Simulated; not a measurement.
# P8Mg4Si4, r2SCAN: a self-consistent calculation at fixed positions

Program: an electronic-structure code (development build), plane waves with its own PAW datasets. The cell is a slab in vacuum. It was generated, and needn't be a real material.

## Input

Lengths are in Å, energies in eV and positions fractional. Keys for the starting density, mixing and convergence are left out.

```yaml
crystal:
  lattice:
    - [5.940511, 0.0, 0.0]
    - [3.109827, 5.739617, 0.0]
    - [0.0, 0.0, 26.67422904]
  atoms:
    - { symbol: P, position: [0.347827, 0.869019, 0.33676287] }
    - { symbol: P, position: [0.095629, 0.343572, 0.53475052] }
    - { symbol: P, position: [0.043355, 0.441447, 0.38740256] }
    - { symbol: P, position: [0.769222, 0.992139, 0.5762272] }
    - { symbol: P, position: [0.699794, 0.128719, 0.43502976] }
    - { symbol: P, position: [0.488304, 0.586369, 0.63444801] }
    - { symbol: P, position: [0.443694, 0.740575, 0.48853814] }
    - { symbol: P, position: [0.155931, 0.271411, 0.68134037] }
    - { symbol: Mg, position: [0.414691, 0.175401, 0.36947555] }
    - { symbol: Mg, position: [0.152639, 0.7033, 0.55747558] }
    - { symbol: Mg, position: [0.76021, 0.521836, 0.31865963] }
    - { symbol: Mg, position: [0.489593, 0.053027, 0.51466223] }
    - { symbol: Si, position: [0.805496, 0.423837, 0.46579396] }
    - { symbol: Si, position: [0.534027, 0.974202, 0.66058873] }
    - { symbol: Si, position: [0.147177, 0.76031, 0.41704705] }
    - { symbol: Si, position: [0.879104, 0.271715, 0.60639622] }
kpoints:
  mp_grid: { grid: [4, 3, 1], shift: [0.0, 0.0, 0.0] }
magnetization:
  spin_polarized: false
scf:
  occupations: { method: fermi_dirac }
  lower_state_search: "off"
hamiltonian:
  pseudopotentials: { kind: paw }
  xc: r2scan
efield:
  axis: 3
  dipole_correction: true
basis:
  ecutwfc: 500
```

## Result

- Free energy: -16330.0247 eV per cell, -1020.6265 eV per atom (its zero depends on the PAW datasets)
- Energy extrapolated to zero smearing: -16329.9175 eV per cell
- Valence electrons: 96
- k-points at the start of the run: 7
- Spin: not polarised

Electrons near each atom are the smooth valence density's integral over a sphere (radii in Å: P 1.39, Mg 1.40, Si 1.40). The spheres may overlap, only waves up to 11 Å⁻¹ are summed, and the values aren't ionic charges.

| Atom | Electrons |
|---|---|
| P 1 | 4.34 |
| P 2 | 4.60 |
| P 3 | 4.62 |
| P 4 | 4.68 |
| P 5 | 4.46 |
| P 6 | 4.20 |
| P 7 | 4.62 |
| P 8 | 4.22 |
| Mg 9 | 9.45 |
| Mg 10 | 9.15 |
| Mg 11 | 8.89 |
| Mg 12 | 9.53 |
| Si 13 | 3.25 |
| Si 14 | 2.92 |
| Si 15 | 2.84 |
| Si 16 | 3.15 |

Long-wave Fourier components of the smooth valence density, as its integral over the cell times exp(-iG·r), in electrons:

| h k l | d, Å | Re | Im |
|---|---|---|---|
| 0 0 1 | 26.674 | -72.8 | -7.06 |
| 0 0 2 | 13.337 | 24.3 | 5.57 |
| 0 0 3 | 8.891 | 9.75 | 4.63 |
| 0 0 4 | 6.669 | -11.0 | -15.4 |
| 0 1 0 | 5.740 | 0.77 | -3.97 |
| 0 1 1 | 5.611 | -5.30 | 6.40 |
| 0 1 -1 | 5.611 | -2.18 | -2.31 |
| 0 0 5 | 5.335 | -5.30 | 18.5 |
| 1 1 0 | 5.328 | -13.3 | -2.97 |
| 0 1 2 | 5.272 | 15.0 | -0.80 |
| 0 1 -2 | 5.272 | 2.74 | 5.15 |
| 1 1 1 | 5.225 | 2.08 | 2.38 |
| 1 1 -1 | 5.225 | 15.2 | -8.43 |
| 1 0 0 | 5.223 | -10.1 | -4.58 |

This state isn't known to be the ground state.
